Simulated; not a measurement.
# LiIrF12MgPb, r2SCAN: a self-consistent calculation at fixed positions

Program: an electronic-structure code (development build), plane waves with its own PAW datasets. The cell is a stack of two films. It was generated, and needn't be a real material.

## Input

Lengths are in Å, energies in eV and positions fractional. Keys for the starting density, mixing and convergence are left out.

```yaml
crystal:
  lattice:
    - [5.26149, 0.034107, 0.006888]
    - [2.661563, 4.745537, 0.013117]
    - [0.012701, 0.019737, 9.522521]
  atoms:
    - { symbol: Li, position: [0.244584, 0.306852, 0.13697] }
    - { symbol: Ir, position: [0.545818, 0.655869, 0.364904] }
    - { symbol: F, position: [0.201699, 0.610077, 0.03528] }
    - { symbol: F, position: [0.776934, 0.511451, 0.204032] }
    - { symbol: F, position: [0.364493, 0.429803, 0.303144] }
    - { symbol: F, position: [0.267583, 0.971996, 0.267556] }
    - { symbol: F, position: [0.6582, 0.076363, 0.074864] }
    - { symbol: F, position: [0.733317, 0.856671, 0.411809] }
    - { symbol: Mg, position: [0.678975, 0.219559, 0.923164] }
    - { symbol: Pb, position: [0.37172, 0.861606, 0.684894] }
    - { symbol: F, position: [0.022952, 0.873582, 0.803551] }
    - { symbol: F, position: [0.666182, 0.534031, 0.805579] }
    - { symbol: F, position: [0.412439, 0.180014, 0.801554] }
    - { symbol: F, position: [0.704001, 0.827285, 0.564597] }
    - { symbol: F, position: [0.046706, 0.233734, 0.551361] }
    - { symbol: F, position: [0.333188, 0.563844, 0.554173] }
kpoints:
  mp_grid: { grid: [4, 4, 2], shift: [0.0, 0.0, 0.5] }
magnetization:
  spin_polarized: false
scf:
  occupations: { method: gaussian, width: 0.0813 }
  lower_state_search: "off"
hamiltonian:
  pseudopotentials: { kind: paw }
  xc: r2scan
basis:
  ecutwfc: 500
```

## Result

- Free energy: -35710.2836 eV per cell, -2231.8927 eV per atom (its zero depends on the PAW datasets)
- Energy extrapolated to zero smearing: -35710.2696 eV per cell
- Valence electrons: 128
- k-points at the start of the run: 16
- Spin: not polarised

Electrons near each atom are the smooth valence density's integral over a sphere (radii in Å: Li 1.40, Ir 1.40, F 0.96, Mg 1.40, Pb 1.40). The spheres may overlap, only waves up to 11 Å⁻¹ are summed, and the values aren't ionic charges.

| Atom | Electrons |
|---|---|
| Li 1 | 3.44 |
| Ir 2 | 16.31 |
| F 3 | 6.62 |
| F 4 | 6.71 |
| F 5 | 6.69 |
| F 6 | 6.72 |
| F 7 | 6.79 |
| F 8 | 6.80 |
| Mg 9 | 10.18 |
| Pb 10 | 12.06 |
| F 11 | 6.68 |
| F 12 | 6.75 |
| F 13 | 6.73 |
| F 14 | 6.82 |
| F 15 | 6.62 |
| F 16 | 6.66 |

Long-wave Fourier components of the smooth valence density, as its integral over the cell times exp(-iG·r), in electrons:

| h k l | d, Å | Re | Im |
|---|---|---|---|
| 0 0 1 | 9.522 | -11.7 | 0.62 |
| 0 0 2 | 4.761 | -9.12 | 8.88 |
| 0 1 0 | 4.728 | -2.47 | 15.2 |
| 1 1 0 | 4.623 | 5.93 | -6.99 |
| 1 0 0 | 4.572 | -29.9 | 1.96 |
| 0 1 1 | 4.242 | 4.94 | -6.67 |
| 0 1 -1 | 4.228 | -1.39 | -34.8 |
| 1 1 1 | 4.166 | 6.02 | 28.2 |
| 1 1 -1 | 4.152 | 12.4 | 18.5 |
| 1 0 1 | 4.122 | 8.72 | 9.22 |
| 1 0 -1 | 4.121 | 3.92 | 0.76 |
| 0 1 2 | 3.362 | -2.32 | -8.71 |
| 0 1 -2 | 3.348 | 1.10 | 0.27 |
| 1 1 2 | 3.324 | -1.23 | 31.6 |

This state isn't known to be the ground state.
